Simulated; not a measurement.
# KMgBr3, PBE with spin-orbit coupling: a self-consistent calculation at fixed positions

Program: an electronic-structure code (development build), plane waves with its own PAW datasets. The cell is a known structure type with other elements put in, then strained and with its atoms displaced. It was generated, and needn't be a real material.

## Input

Lengths are in Å, energies in eV and positions fractional. Keys for the starting density, mixing and convergence are left out.

```yaml
crystal:
  lattice:
    - [4.851091, 0.022791, -0.001678]
    - [0.022791, 4.786329, 0.018218]
    - [-0.001678, 0.018218, 4.787071]
  atoms:
    - { symbol: K, position: [0.508485, 0.523451, 0.494242] }
    - { symbol: Mg, position: [0.008572, 0.004609, 0.981059] }
    - { symbol: Br, position: [0.492865, 0.988093, 0.99269] }
    - { symbol: Br, position: [0.981993, 0.503602, 0.993021] }
    - { symbol: Br, position: [0.995775, 0.99699, 0.483404] }
kpoints:
  mp_grid: { grid: [4, 4, 4], shift: [0.0, 0.0, 0.0] }
magnetization:
  noncollinear: true
  spin_orbit: true
scf:
  occupations: { method: methfessel_paxton, width: 0.0267 }
hamiltonian:
  pseudopotentials: { kind: paw_fr }
  xc: pbe
basis:
  ecutwfc: 420
```

## Result

- Free energy: -11818.2972 eV per cell, -2363.6594 eV per atom (its zero depends on the PAW datasets)
- Energy extrapolated to zero smearing: -11818.2972 eV per cell
- Valence electrons: 40
- k-points at the start of the run: 36
- Spin: spinor wavefunctions, with every site's spin moment under 0.01 μB

Electrons near each atom are the smooth valence density's integral over a sphere (radii in Å: K 1.40, Mg 1.40, Br 1.40). The spheres may overlap, only waves up to 11 Å⁻¹ are summed, and the values aren't ionic charges.

| Atom | Electrons |
|---|---|
| K 1 | 7.84 |
| Mg 2 | 9.66 |
| Br 3 | 6.30 |
| Br 4 | 6.31 |
| Br 5 | 6.31 |

Long-wave Fourier components of the smooth valence density, as its integral over the cell times exp(-iG·r), in electrons:

| h k l | d, Å | Re | Im |
|---|---|---|---|
| 1 0 0 | 4.851 | 6.53 | 0.39 |
| 0 0 1 | 4.787 | 6.50 | 0.68 |
| 0 1 0 | 4.786 | 6.59 | 1.35 |
| 1 1 0 | 3.423 | 9.34 | -2.36 |
| 1 0 -1 | 3.409 | 9.30 | -1.28 |
| 1 0 1 | 3.406 | 9.41 | 0.14 |
| 0 1 1 | 3.397 | 9.36 | -0.04 |
| 1 -1 0 | 3.391 | 9.43 | -0.02 |
| 0 1 -1 | 3.372 | 9.26 | -1.48 |
| 1 1 1 | 2.791 | -5.27 | -0.13 |
| 1 1 -1 | 2.778 | -5.32 | -0.44 |
| 1 -1 -1 | 2.775 | -5.34 | -1.06 |
| 1 -1 1 | 2.759 | -5.13 | -0.73 |
| 2 0 0 | 2.425 | 15.5 | -0.47 |

This state isn't known to be the ground state.
